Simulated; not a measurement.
# Fe2Li2As2, r2SCAN: a self-consistent calculation at fixed positions

Program: an electronic-structure code (development build), plane waves with its own PAW datasets. The cell is strained, with displaced atoms. It was generated, and needn't be a real material.

## Input

Lengths are in Å, energies in eV and positions fractional. Keys for the starting density, mixing and convergence are left out.

```yaml
crystal:
  lattice:
    - [3.772777, -0.056646, -0.046214]
    - [-0.056646, 3.67675, 0.066621]
    - [-0.077704, 0.112017, 6.050571]
  atoms:
    - { symbol: Fe, position: [0.001468, 0.954943, 0.993663] }
    - { symbol: Fe, position: [0.487921, 0.533238, 0.985938] }
    - { symbol: Li, position: [0.50929, 0.019741, 0.760861] }
    - { symbol: Li, position: [0.933859, 0.513973, 0.261031] }
    - { symbol: As, position: [0.495204, 0.994635, 0.220934] }
    - { symbol: As, position: [0.004605, 0.529402, 0.748209] }
kpoints:
  mp_grid: { grid: [5, 5, 3], shift: [0.5, 0.5, 0.5] }
magnetization:
  spin_polarized: false
scf:
  occupations: { method: fermi_dirac }
  lower_state_search: "off"
hamiltonian:
  pseudopotentials: { kind: paw }
  xc: r2scan
basis:
  ecutwfc: 500
```

## Result

- Free energy: -19111.5014 eV per cell, -3185.2502 eV per atom (its zero depends on the PAW datasets)
- Energy extrapolated to zero smearing: -19111.4420 eV per cell
- Valence electrons: 68
- k-points at the start of the run: 38
- Spin: not polarised

Electrons near each atom are the smooth valence density's integral over a sphere (radii in Å: Fe 1.40, Li 1.40, As 1.40). The spheres may overlap, only waves up to 11 Å⁻¹ are summed, and the values aren't ionic charges.

| Atom | Electrons |
|---|---|
| Fe 1 | 16.43 |
| Fe 2 | 16.42 |
| Li 3 | 3.45 |
| Li 4 | 3.23 |
| As 5 | 14.53 |
| As 6 | 14.49 |

Long-wave Fourier components of the smooth valence density, as its integral over the cell times exp(-iG·r), in electrons:

| h k l | d, Å | Re | Im |
|---|---|---|---|
| 0 0 1 | 6.046 | 31.5 | 2.10 |
| 1 0 0 | 3.771 | -0.15 | -0.78 |
| 0 1 0 | 3.674 | -0.05 | 8.64 |
| 1 0 -1 | 3.235 | -3.00 | -17.8 |
| 0 1 1 | 3.191 | 0.60 | -11.5 |
| 1 0 1 | 3.165 | -1.45 | 15.3 |
| 0 1 -1 | 3.091 | 3.55 | 22.7 |
| 0 0 2 | 3.023 | -0.42 | -0.36 |
| 1 -1 0 | 2.671 | -1.20 | -2.46 |
| 1 1 0 | 2.593 | -0.75 | 2.56 |
| 1 -1 -1 | 2.484 | 17.3 | -1.05 |
| 1 -1 1 | 2.405 | 17.9 | 0.94 |
| 1 1 1 | 2.391 | 14.5 | 2.53 |
| 1 0 -2 | 2.387 | -0.23 | -2.91 |

This state isn't known to be the ground state.
